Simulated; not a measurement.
# TiCsRbCl6, PBE: a self-consistent calculation at fixed positions

Program: an electronic-structure code (development build), plane waves with its own PAW datasets. The cell is a crystal's, with a point defect. It was generated, and needn't be a real material.

## Input

Lengths are in Å, energies in eV and positions fractional. Keys for the starting density, mixing and convergence are left out.

```yaml
crystal:
  lattice:
    - [0.042184, 5.196081, 5.316314]
    - [4.887934, 0.180733, 5.177765]
    - [5.089796, 5.259394, -0.021129]
  atoms:
    - { symbol: Ti, position: [0.00796, 0.999288, 1.1e-05] }
    - { symbol: Cs, position: [0.248219, 0.243289, 0.257658] }
    - { symbol: Rb, position: [0.743832, 0.748432, 0.757825] }
    - { symbol: Cl, position: [0.777076, 0.231859, 0.239256] }
    - { symbol: Cl, position: [0.240402, 0.753135, 0.240461] }
    - { symbol: Cl, position: [0.238094, 0.772378, 0.763075] }
    - { symbol: Cl, position: [0.756157, 0.23257, 0.762214] }
    - { symbol: Cl, position: [0.236021, 0.233629, 0.76185] }
    - { symbol: Cl, position: [0.761393, 0.762523, 0.239306] }
kpoints:
  mp_grid: { grid: [3, 3, 3], shift: [0.0, 0.5, 0.0] }
magnetization:
  spin_polarized: false
scf:
  occupations: { method: gaussian, width: 0.2429 }
  lower_state_search: "off"
hamiltonian:
  pseudopotentials: { kind: paw }
  xc: pbe
basis:
  ecutwfc: 420
```

## Result

- Free energy: -17931.0139 eV per cell, -1992.3349 eV per atom (its zero depends on the PAW datasets)
- Energy extrapolated to zero smearing: -17931.0139 eV per cell
- Valence electrons: 72
- k-points at the start of the run: 14
- Spin: not polarised

Electrons near each atom are the smooth valence density's integral over a sphere (radii in Å: Ti 1.40, Cs 1.40, Rb 1.40, Cl 1.28). The spheres may overlap, only waves up to 11 Å⁻¹ are summed, and the values aren't ionic charges.

| Atom | Electrons |
|---|---|
| Ti 1 | 10.80 |
| Cs 2 | 6.69 |
| Rb 3 | 7.43 |
| Cl 4 | 6.21 |
| Cl 5 | 6.20 |
| Cl 6 | 6.22 |
| Cl 7 | 6.18 |
| Cl 8 | 6.20 |
| Cl 9 | 6.18 |

Long-wave Fourier components of the smooth valence density, as its integral over the cell times exp(-iG·r), in electrons:

| h k l | d, Å | Re | Im |
|---|---|---|---|
| 0 0 1 | 6.023 | 12.7 | 0.45 |
| 1 1 1 | 5.985 | 12.8 | -0.91 |
| 1 0 0 | 5.912 | 12.8 | 0.00 |
| 0 1 0 | 5.706 | 13.4 | 0.60 |
| 1 1 0 | 5.255 | 8.43 | -1.37 |
| 1 0 1 | 5.132 | 8.30 | -0.79 |
| 0 1 1 | 4.962 | 8.56 | 1.05 |
| 2 1 1 | 3.716 | 8.70 | -2.31 |
| 1 0 -1 | 3.667 | 8.82 | 0.70 |
| 1 1 2 | 3.657 | 8.74 | -0.38 |
| 0 1 -1 | 3.628 | 8.63 | 0.06 |
| 1 2 1 | 3.551 | 8.71 | 1.14 |
| 1 -1 0 | 3.483 | 8.58 | 0.12 |
| 2 1 0 | 3.179 | 6.79 | -1.99 |

This state isn't known to be the ground state.
